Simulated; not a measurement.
# Si8Tm4, r2SCAN: a self-consistent calculation at fixed positions

Program: an electronic-structure code (development build), plane waves with its own PAW datasets. The cell is a slab in vacuum. It was generated, and needn't be a real material.

## Input

Lengths are in Å, energies in eV and positions fractional. Keys for the starting density, mixing and convergence are left out.

```yaml
crystal:
  lattice:
    - [3.7554, 0.0, 0.0]
    - [1.876469, -5.205437, 0.0]
    - [0.0, 0.0, 22.461107]
  atoms:
    - { symbol: Si, position: [0.855231, 0.77529, 0.07275] }
    - { symbol: Si, position: [0.101955, 0.1867, 0.186175] }
    - { symbol: Si, position: [0.44226, 0.556957, 0.297676] }
    - { symbol: Si, position: [0.789253, 0.902416, 0.430272] }
    - { symbol: Si, position: [0.42371, 0.649101, 0.038722] }
    - { symbol: Si, position: [0.763817, 0.081679, 0.151955] }
    - { symbol: Si, position: [0.019661, 0.409598, 0.278182] }
    - { symbol: Si, position: [0.282192, 0.814398, 0.375235] }
    - { symbol: Tm, position: [0.082805, 0.144477, 0.052964] }
    - { symbol: Tm, position: [0.458673, 0.610302, 0.172784] }
    - { symbol: Tm, position: [0.754384, 0.94526, 0.284802] }
    - { symbol: Tm, position: [0.041826, 0.36334, 0.400803] }
kpoints:
  mp_grid: { grid: [5, 4, 1], shift: [0.0, 0.5, 0.0] }
magnetization:
  spin_polarized: false
scf:
  occupations: { method: fermi_dirac, width: 0.1166 }
  lower_state_search: standard
hamiltonian:
  pseudopotentials: { kind: paw }
  xc: r2scan
basis:
  ecutwfc: 500
```

## Result

- Free energy: -56798.6687 eV per cell, -4733.2224 eV per atom (its zero depends on the PAW datasets)
- Energy extrapolated to zero smearing: -56797.9905 eV per cell
- Valence electrons: 124
- k-points at the start of the run: 10
- Spin: not polarised

Electrons near each atom are the smooth valence density's integral over a sphere (radii in Å: Si 1.40, Tm 1.40). The spheres may overlap, only waves up to 11 Å⁻¹ are summed, and the values aren't ionic charges.

| Atom | Electrons |
|---|---|
| Si 1 | 4.03 |
| Si 2 | 4.25 |
| Si 3 | 4.30 |
| Si 4 | 3.47 |
| Si 5 | 3.81 |
| Si 6 | 4.31 |
| Si 7 | 4.15 |
| Si 8 | 3.88 |
| Tm 9 | 21.13 |
| Tm 10 | 21.05 |
| Tm 11 | 21.09 |
| Tm 12 | 20.94 |

Long-wave Fourier components of the smooth valence density, as its integral over the cell times exp(-iG·r), in electrons:

| h k l | d, Å | Re | Im |
|---|---|---|---|
| 0 0 1 | 22.461 | 11.7 | -84.7 |
| 0 0 2 | 11.231 | -10.6 | -2.52 |
| 0 0 3 | 7.487 | 12.2 | -24.7 |
| 0 0 4 | 5.615 | -7.38 | -6.38 |
| 0 1 0 | 5.205 | 3.41 | -6.45 |
| 0 1 1 | 5.071 | 13.7 | 0.55 |
| 0 1 -1 | 5.071 | 5.58 | 2.41 |
| 0 1 2 | 4.723 | 8.44 | -23.8 |
| 0 1 -2 | 4.723 | -8.48 | -21.4 |
| 0 0 5 | 4.492 | 13.1 | -16.2 |
| 0 1 3 | 4.274 | -3.78 | -5.02 |
| 0 1 -3 | 4.274 | 46.8 | -23.5 |
| 0 1 4 | 3.817 | 15.4 | -30.7 |
| 0 1 -4 | 3.817 | 30.1 | 43.1 |

This state isn't known to be the ground state.
